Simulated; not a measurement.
# NiHg4, PBE: a self-consistent calculation at fixed positions

Program: an electronic-structure code (development build), plane waves with its own PAW datasets. The cell is a known structure type with other elements put in, at an estimated volume. It was generated, and needn't be a real material.

## Input

Lengths are in Å, energies in eV and positions fractional. Keys for the starting density, mixing and convergence are left out.

```yaml
crystal:
  lattice:
    - [-3.04812, 3.04812, 3.04812]
    - [3.04812, -3.04812, 3.04812]
    - [3.04812, 3.04812, -3.04812]
  atoms:
    - { symbol: Ni, position: [0.0, 0.0, 0.0] }
    - { symbol: Hg, position: [0.5, 0.5, 0.5] }
    - { symbol: Hg, position: [0.5, 0.0, 0.0] }
    - { symbol: Hg, position: [0.0, 0.0, 0.5] }
    - { symbol: Hg, position: [0.0, 0.5, 0.0] }
kpoints:
  mp_grid: { grid: [4, 4, 4], shift: [0.0, 0.0, 0.0] }
magnetization:
  spin_polarized: false
scf:
  occupations: { method: fermi_dirac }
  lower_state_search: "off"
hamiltonian:
  pseudopotentials: { kind: paw }
  xc: pbe
basis:
  ecutwfc: 420
```

## Result

- Free energy: -61093.4367 eV per cell, -12218.6873 eV per atom (its zero depends on the PAW datasets)
- Energy extrapolated to zero smearing: -61093.3927 eV per cell
- Valence electrons: 98
- k-points at the start of the run: 8
- Spin: not polarised

Electrons near each atom are the smooth valence density's integral over a sphere (radii in Å: Ni 1.38, Hg 1.40). The spheres may overlap, only waves up to 11 Å⁻¹ are summed, and the values aren't ionic charges.

| Atom | Electrons |
|---|---|
| Ni 1 | 17.66 |
| Hg 2 | 18.62 |
| Hg 3 | 18.62 |
| Hg 4 | 18.62 |
| Hg 5 | 18.62 |

Long-wave Fourier components of the smooth valence density, as its integral over the cell times exp(-iG·r), in electrons:

| h k l | d, Å | Re | Im |
|---|---|---|---|
| 1 0 -1 | 4.311 | 15.6 | 0.00 |
| 1 -1 0 | 4.311 | 15.6 | 0.00 |
| 0 0 1 | 4.311 | 15.6 | 0.00 |
| 0 1 0 | 4.311 | 15.6 | 0.00 |
| 0 1 -1 | 4.311 | 15.6 | 0.00 |
| 1 0 0 | 4.311 | 15.6 | 0.00 |
| 1 1 -1 | 3.048 | -36.9 | 0.00 |
| 1 -1 1 | 3.048 | -36.9 | 0.00 |
| 1 -1 -1 | 3.048 | -36.9 | 0.00 |
| 2 -1 -1 | 2.489 | 12.2 | 0.00 |
| 0 1 1 | 2.489 | 12.2 | 0.00 |
| 0 1 -2 | 2.489 | 12.2 | 0.00 |
| 0 2 -1 | 2.489 | 12.2 | 0.00 |
| 1 0 1 | 2.489 | 12.2 | 0.00 |

This state isn't known to be the ground state.
